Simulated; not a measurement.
# Ag4S6Ge2, PBE: a self-consistent calculation at fixed positions

Program: an electronic-structure code (development build), plane waves with its own PAW datasets. The cell is strained, with displaced atoms. It was generated, and needn't be a real material.

## Input

Lengths are in Å, energies in eV and positions fractional. Keys for the starting density, mixing and convergence are left out.

```yaml
crystal:
  lattice:
    - [6.124431, 3.670032, -0.033678]
    - [6.101224, -3.631377, -0.046471]
    - [0.043123, -0.011465, -6.523213]
  atoms:
    - { symbol: Ag, position: [0.99774, 0.276033, 0.014487] }
    - { symbol: Ag, position: [0.992551, 0.711025, 0.476884] }
    - { symbol: Ag, position: [0.694027, 0.999297, 0.971416] }
    - { symbol: Ag, position: [0.341313, 0.996234, 0.486323] }
    - { symbol: S, position: [0.321271, 0.675638, 0.693303] }
    - { symbol: S, position: [0.677214, 0.328083, 0.205899] }
    - { symbol: S, position: [0.974957, 0.30731, 0.604184] }
    - { symbol: S, position: [0.055956, 0.616576, 0.041046] }
    - { symbol: S, position: [0.597214, 0.076718, 0.589639] }
    - { symbol: S, position: [0.329363, 0.925976, 0.039349] }
    - { symbol: Ge, position: [0.379, 0.630876, 0.020379] }
    - { symbol: Ge, position: [0.608601, 0.362097, 0.566962] }
kpoints:
  mp_grid: { grid: [3, 3, 3], shift: [0.5, 0.0, 0.5] }
magnetization:
  spin_polarized: false
scf:
  occupations: { method: fermi_dirac }
  lower_state_search: "off"
hamiltonian:
  pseudopotentials: { kind: paw }
  xc: pbe
basis:
  ecutwfc: 420
```

## Result

- Free energy: -44363.5394 eV per cell, -3696.9616 eV per atom (its zero depends on the PAW datasets)
- Energy extrapolated to zero smearing: -44363.5361 eV per cell
- Valence electrons: 140
- k-points at the start of the run: 14
- Spin: not polarised

Electrons near each atom are the smooth valence density's integral over a sphere (radii in Å: Ag 1.40, S 1.32, Ge 1.40). The spheres may overlap, only waves up to 11 Å⁻¹ are summed, and the values aren't ionic charges.

| Atom | Electrons |
|---|---|
| Ag 1 | 18.01 |
| Ag 2 | 17.79 |
| Ag 3 | 17.87 |
| Ag 4 | 18.03 |
| S 5 | 5.41 |
| S 6 | 5.28 |
| S 7 | 5.16 |
| S 8 | 5.21 |
| S 9 | 5.58 |
| S 10 | 5.60 |
| Ge 11 | 13.51 |
| Ge 12 | 13.15 |

Long-wave Fourier components of the smooth valence density, as the integral over the cell of the density times exp(-iG·r), in electrons:

| h k l | d, Å | Re | Im |
|---|---|---|---|
| 0 0 1 | 6.523 | 2.09 | 4.17 |
| 1 0 0 | 6.286 | -0.77 | -0.47 |
| 0 1 0 | 6.251 | 9.50 | -1.55 |
| 1 1 0 | 6.112 | 6.34 | 1.32 |
| 0 1 1 | 4.535 | 1.94 | -5.95 |
| 1 0 1 | 4.535 | 1.30 | 1.11 |
| 1 0 -1 | 4.518 | 8.15 | 13.5 |
| 0 1 -1 | 4.491 | -4.17 | -8.59 |
| 1 1 1 | 4.490 | 2.25 | -2.93 |
| 1 1 -1 | 4.431 | 9.56 | -8.08 |
| 1 -1 0 | 3.651 | -33.5 | 1.84 |
| 2 1 0 | 3.568 | -47.1 | -0.46 |
| 1 2 0 | 3.549 | -54.4 | -3.90 |
| 0 0 2 | 3.261 | 70.3 | -13.6 |

This state isn't known to be the ground state.
